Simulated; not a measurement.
# La2NaAlS6, PBE: a self-consistent calculation at fixed positions

Program: an electronic-structure code (development build), plane waves with its own PAW datasets. The cell is a known structure type with other elements put in, then strained and with its atoms displaced. It was generated, and needn't be a real material.

## Input

Lengths are in Å, energies in eV and positions fractional. Keys for the starting density, mixing and convergence are left out.

```yaml
crystal:
  lattice:
    - [0.087411, 4.599899, 4.446696]
    - [4.440337, 0.113236, 4.420871]
    - [4.545935, 4.679672, 0.007638]
  atoms:
    - { symbol: La, position: [0.254435, 0.258256, 0.248766] }
    - { symbol: La, position: [0.754762, 0.752103, 0.747901] }
    - { symbol: Na, position: [0.508463, 0.505497, 0.475592] }
    - { symbol: Al, position: [0.00456, 0.987966, 0.016879] }
    - { symbol: S, position: [0.781212, 0.209433, 0.2394] }
    - { symbol: S, position: [0.231394, 0.772303, 0.227386] }
    - { symbol: S, position: [0.213499, 0.783208, 0.767319] }
    - { symbol: S, position: [0.786338, 0.227351, 0.772071] }
    - { symbol: S, position: [0.195641, 0.238745, 0.775262] }
    - { symbol: S, position: [0.796729, 0.772749, 0.229542] }
kpoints:
  mp_grid: { grid: [4, 4, 4], shift: [0.0, 0.0, 0.5] }
magnetization:
  spin_polarized: false
scf:
  occupations: { method: fermi_dirac }
  lower_state_search: "off"
hamiltonian:
  pseudopotentials: { kind: paw }
  xc: pbe
basis:
  ecutwfc: 420
```

## Result

- Free energy: -19941.7991 eV per cell, -1994.1799 eV per atom (its zero depends on the PAW datasets)
- Energy extrapolated to zero smearing: -19941.7181 eV per cell
- Valence electrons: 70
- k-points at the start of the run: 32
- Spin: not polarised

Electrons near each atom are the smooth valence density's integral over a sphere (radii in Å: La 1.40, Na 1.40, Al 1.40, S 1.32). The spheres may overlap, only waves up to 11 Å⁻¹ are summed, and the values aren't ionic charges.

| Atom | Electrons |
|---|---|
| La 1 | 8.09 |
| La 2 | 8.10 |
| Na 3 | 8.84 |
| Al 4 | 5.32 |
| S 5 | 5.62 |
| S 6 | 5.62 |
| S 7 | 5.54 |
| S 8 | 5.50 |
| S 9 | 5.59 |
| S 10 | 5.68 |

Long-wave Fourier components of the smooth valence density, as its integral over the cell times exp(-iG·r), in electrons:

| h k l | d, Å | Re | Im |
|---|---|---|---|
| 1 1 1 | 5.258 | -0.66 | -0.81 |
| 0 0 1 | 5.246 | -2.68 | -1.49 |
| 1 0 0 | 5.126 | 0.25 | 0.38 |
| 0 1 0 | 5.087 | -2.11 | 0.47 |
| 1 0 1 | 4.580 | 4.63 | 1.27 |
| 0 1 1 | 4.446 | 4.90 | 0.72 |
| 1 1 0 | 4.430 | 5.25 | 0.20 |
| 1 1 2 | 3.261 | 10.9 | 1.01 |
| 2 1 1 | 3.196 | 11.8 | 0.13 |
| 0 1 -1 | 3.172 | 10.6 | -1.09 |
| 1 0 -1 | 3.145 | 11.0 | -2.42 |
| 1 2 1 | 3.131 | 11.0 | -0.68 |
| 1 -1 0 | 3.124 | 10.9 | 0.49 |
| 2 1 2 | 2.784 | -6.17 | -0.94 |

This state isn't known to be the ground state.
